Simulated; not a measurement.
# NiCuCaS2, PBE +U with spin-orbit coupling: a self-consistent calculation at fixed positions

Program: an electronic-structure code (development build), plane waves with its own PAW datasets. The cell is a crystal's, with a point defect. It was generated, and needn't be a real material.

## Input

Lengths are in Å, energies in eV and positions fractional. Keys for the starting density, mixing and convergence are left out.

```yaml
crystal:
  lattice:
    - [1.93194, 3.416746, -0.043458]
    - [-1.941237, 3.422114, -0.072081]
    - [0.047388, -0.110438, 6.559938]
  atoms:
    - { symbol: Ni, position: [0.361019, 0.29358, 0.351209], spin: 2, spin_axis: [0.2286, 0.37758, 0.89732] }
    - { symbol: Cu, position: [0.726135, 0.613835, 0.656642], spin: 1, spin_axis: [0.21178, 0.40078, -0.89136] }
    - { symbol: Ca, position: [0.994279, 0.028909, 0.033633] }
    - { symbol: S, position: [0.299353, 0.366523, 0.741954] }
    - { symbol: S, position: [0.652478, 0.676184, 0.26611] }
kpoints:
  mp_grid: { grid: [5, 5, 3], shift: [0.0, 0.5, 0.5] }
magnetization:
  noncollinear: true
  spin_orbit: true
scf:
  occupations: { method: fermi_dirac, width: 0.0168 }
hamiltonian:
  pseudopotentials: { kind: paw_fr }
  xc: pbe
  hubbard:
    projectors: all-electron-ortho-atomic
    sites:
      - { species: Cu, l: d, u_eff: 3.1 }
      - { species: Ni, l: d, u_eff: 1.27 }
basis:
  ecutwfc: 420
```

## Result

- Free energy: -16089.5021 eV per cell, -3217.9004 eV per atom (its zero depends on the PAW datasets)
- Energy extrapolated to zero smearing: -16089.5008 eV per cell
- Valence electrons: 59
- k-points at the start of the run: 75
- Spin: spinor wavefunctions
- Total spin moment of the cell: about (0.6, 0.7, 0.1) μB

Electrons near each atom are the smooth valence density's integral over a sphere (radii in Å: Ni 1.38, Cu 1.40, Ca 1.40, S 1.32). The spheres may overlap, only waves up to 11 Å⁻¹ are summed, and the values aren't ionic charges. The spin moments are the program's own, under a smooth weight round each atom that overlaps its neighbours', so an atom can show some of a neighbour's spin and they needn't add up to the total.

| Atom | Electrons | Spin moment (x, y, z), μB |
|---|---|---|
| Ni 1 | 17.66 | 0.45, 0.54, 0.10 |
| Cu 2 | 18.81 | 0.02, 0.03, 0.01 |
| Ca 3 | 8.55 | 0.00, 0.01, 0.00 |
| S 4 | 5.62 | 0.03, 0.03, 0.01 |
| S 5 | 5.59 | 0.07, 0.08, 0.01 |

Eigenvalues of the Hubbard occupation matrices (spin and orbital together):

- Ni 1 3d: 0.71 0.74 0.79 0.93 0.94 0.95 0.96 0.97 0.97 0.98
- Cu 2 3d: 0.96 0.97 0.98 0.98 0.98 0.99 0.99 0.99 0.99 0.99

Long-wave Fourier components of the smooth valence density, as its integral over the cell times exp(-iG·r), in electrons:

| h k l | d, Å | Re | Im |
|---|---|---|---|
| 0 0 1 | 6.557 | -12.3 | -0.44 |
| 1 1 0 | 3.418 | -13.4 | -2.04 |
| 0 1 0 | 3.373 | -12.9 | -4.44 |
| 1 0 0 | 3.366 | -8.07 | 3.93 |
| 0 0 2 | 3.278 | -10.6 | -2.66 |
| 1 1 -1 | 3.074 | 0.14 | 1.06 |
| 0 1 -1 | 3.036 | 28.4 | 9.40 |
| 1 0 -1 | 2.999 | 27.7 | -6.49 |
| 1 1 1 | 2.990 | 29.0 | -2.12 |
| 1 0 1 | 2.990 | -3.74 | 3.10 |
| 0 1 1 | 2.964 | -0.75 | -6.57 |
| 1 1 -2 | 2.407 | 29.9 | 2.72 |
| 0 1 -2 | 2.386 | -7.57 | -4.89 |
| 1 0 -2 | 2.353 | -11.7 | 5.65 |

This state isn't known to be the ground state.
